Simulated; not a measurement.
# AuSr2Cl6, a composed functional: a self-consistent calculation at fixed positions

Program: an electronic-structure code (development build), plane waves with its own PAW datasets. The cell is a known structure type with other elements put in, at an estimated volume. It was generated, and needn't be a real material.

## Input

Lengths are in Å, energies in eV and positions fractional. Keys for the starting density, mixing and convergence are left out.

```yaml
crystal:
  lattice:
    - [0.0, 4.916723, 4.916723]
    - [4.916723, 0.0, 4.916723]
    - [4.916723, 4.916723, 0.0]
  atoms:
    - { symbol: Au, position: [0.0, 0.0, 0.0] }
    - { symbol: Sr, position: [0.25, 0.25, 0.25] }
    - { symbol: Sr, position: [0.75, 0.75, 0.75] }
    - { symbol: Cl, position: [0.77, 0.23, 0.23] }
    - { symbol: Cl, position: [0.23, 0.77, 0.23] }
    - { symbol: Cl, position: [0.23, 0.77, 0.77] }
    - { symbol: Cl, position: [0.77, 0.23, 0.77] }
    - { symbol: Cl, position: [0.23, 0.23, 0.77] }
    - { symbol: Cl, position: [0.77, 0.77, 0.23] }
kpoints:
  mp_grid: { grid: [2, 2, 2], shift: [0, 0, 0] }
magnetization:
  spin_polarized: false
scf:
  occupations: { method: fermi_dirac, width: 0.0258 }
hamiltonian:
  pseudopotentials: { kind: paw }
  xc: { preset: r2scan0, exx: 0.097 }
basis:
  ecutwfc: 500
```

## Result

The hybrid ran on the mesh above. Its free energy and density were then corrected to a 3×3×3 mesh, by adding the change that an r2SCAN run showed between the two meshes.

- Free energy: -26784.8425 eV per cell, -2976.0936 eV per atom (its zero depends on the PAW datasets)
- Valence electrons: 81
- k-points at the start of the run: 3
- Spin: not polarised

Electrons near each atom are the smooth valence density's integral over a sphere (radii in Å: Au 1.40, Sr 1.40, Cl 1.28). The spheres may overlap, only waves up to 11 Å⁻¹ are summed, and the values aren't ionic charges.

| Atom | Electrons |
|---|---|
| Au 1 | 18.68 |
| Sr 2 | 7.81 |
| Sr 3 | 7.81 |
| Cl 4 | 6.37 |
| Cl 5 | 6.37 |
| Cl 6 | 6.37 |
| Cl 7 | 6.37 |
| Cl 8 | 6.37 |
| Cl 9 | 6.37 |

Long-wave Fourier components of the smooth valence density, as its integral over the cell times exp(-iG·r), in electrons:

| h k l | d, Å | Re | Im |
|---|---|---|---|
| 0 0 1 | 5.677 | 20.6 | 0.00 |
| 0 1 0 | 5.677 | 20.6 | 0.00 |
| 1 0 0 | 5.677 | 20.6 | 0.00 |
| 1 1 1 | 5.677 | 20.6 | 0.00 |
| 0 1 1 | 4.917 | 13.4 | 0.00 |
| 1 0 1 | 4.917 | 13.4 | 0.00 |
| 1 1 0 | 4.917 | 13.4 | 0.00 |
| 0 1 -1 | 3.477 | 15.7 | 0.00 |
| 1 0 -1 | 3.477 | 15.7 | 0.00 |
| 1 1 2 | 3.477 | 15.7 | 0.00 |
| 1 2 1 | 3.477 | 15.7 | 0.00 |
| 1 -1 0 | 3.477 | 15.7 | 0.00 |
| 2 1 1 | 3.477 | 15.7 | 0.00 |
| 0 1 2 | 2.965 | 10.8 | 0.00 |

This state isn't known to be the ground state.
